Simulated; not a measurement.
# Sm2Cl6Au2, PBE +U: a self-consistent calculation at fixed positions

Program: an electronic-structure code (development build), plane waves with its own PAW datasets. The cell is a known structure type with other elements put in, at an estimated volume. It was generated, and needn't be a real material.

## Input

Lengths are in Å, energies in eV and positions fractional. Keys for the starting density, mixing and convergence are left out.

```yaml
crystal:
  lattice:
    - [-3.48521905, 3.48521905, 4.86038898]
    - [3.48521905, -3.48521905, 4.86038898]
    - [3.48521905, 3.48521905, -4.86038898]
  atoms:
    - { symbol: Sm, position: [0.75, 0.25, 0.5], spin: 6.5 }
    - { symbol: Sm, position: [0.25, 0.75, 0.5], spin: 6.5 }
    - { symbol: Cl, position: [0.261, 0.261, 0.522] }
    - { symbol: Cl, position: [0.261, 0.739, 0.0] }
    - { symbol: Cl, position: [0.739, 0.739, 0.478] }
    - { symbol: Cl, position: [0.739, 0.261, 0.0] }
    - { symbol: Au, position: [0.5, 0.5, 0.0] }
    - { symbol: Cl, position: [0.204, 0.204, 0.0] }
    - { symbol: Cl, position: [0.796, 0.796, 0.0] }
    - { symbol: Au, position: [0.0, 0.0, 0.0] }
kpoints:
  mp_grid: { grid: [3, 3, 4], shift: [0.5, 0.5, 0.0] }
magnetization:
  spin_polarized: true
scf:
  occupations: { method: fermi_dirac }
hamiltonian:
  pseudopotentials: { kind: paw }
  xc: pbe
  hubbard:
    projectors: all-electron-ortho-atomic
    sites:
      - { species: Sm, l: f, u_eff: 7.33 }
      - { species: Cl, l: p, u_eff: 0.0 }
    v: [{ species: [Sm, Cl], l: [f, p], v: 1.01, r_cut: 4.155 }]
basis:
  ecutwfc: 420
```

## Result

- Free energy: -49269.7870 eV per cell, -4926.9787 eV per atom (its zero depends on the PAW datasets)
- Energy extrapolated to zero smearing: -49269.7529 eV per cell
- Valence electrons: 112
- k-points at the start of the run: 14
- Spin: collinear
- Total spin moment of the cell: about 12.3 μB

Electrons near each atom are the smooth valence density's integral over a sphere (radii in Å: Sm 1.40, Cl 1.28, Au 1.40). The spheres may overlap, only waves up to 11 Å⁻¹ are summed, and the values aren't ionic charges. The spin moments are the program's own, from other spheres that don't overlap.

| Atom | Electrons | Spin moment, μB |
|---|---|---|
| Sm 1 | 13.65 | 6.01 |
| Sm 2 | 13.65 | 6.01 |
| Cl 3 | 6.35 | -0.01 |
| Cl 4 | 6.35 | -0.01 |
| Cl 5 | 6.35 | -0.01 |
| Cl 6 | 6.35 | -0.01 |
| Au 7 | 18.15 | 0.00 |
| Cl 8 | 6.75 | -0.01 |
| Cl 9 | 6.75 | -0.01 |
| Au 10 | 18.92 | 0.00 |

Long-wave Fourier components of the smooth valence density, as its integral over the cell times exp(-iG·r), in electrons:

| h k l | d, Å | Re | Im |
|---|---|---|---|
| 0 1 0 | 5.665 | 1.65 | 0.00 |
| 0 1 -1 | 5.665 | 1.65 | 0.00 |
| 1 0 0 | 5.665 | 1.65 | 0.00 |
| 1 0 -1 | 5.665 | 1.65 | 0.00 |
| 0 0 1 | 4.929 | 18.1 | 0.00 |
| 1 -1 0 | 4.929 | 18.1 | 0.00 |
| 1 1 -1 | 4.860 | 19.8 | 0.00 |
| 1 -1 1 | 3.485 | 37.9 | 0.00 |
| 1 -1 -1 | 3.485 | 37.9 | 0.00 |
| 0 2 -1 | 3.461 | 39.0 | 0.00 |
| 1 1 0 | 3.461 | 39.0 | 0.00 |
| 1 1 -2 | 3.461 | 39.0 | 0.00 |
| 2 0 -1 | 3.461 | 39.0 | 0.00 |
| 0 1 1 | 2.968 | 2.83 | 0.00 |

This state isn't known to be the ground state. An open f shell has many self-consistent states, and a run often ends in a higher one.
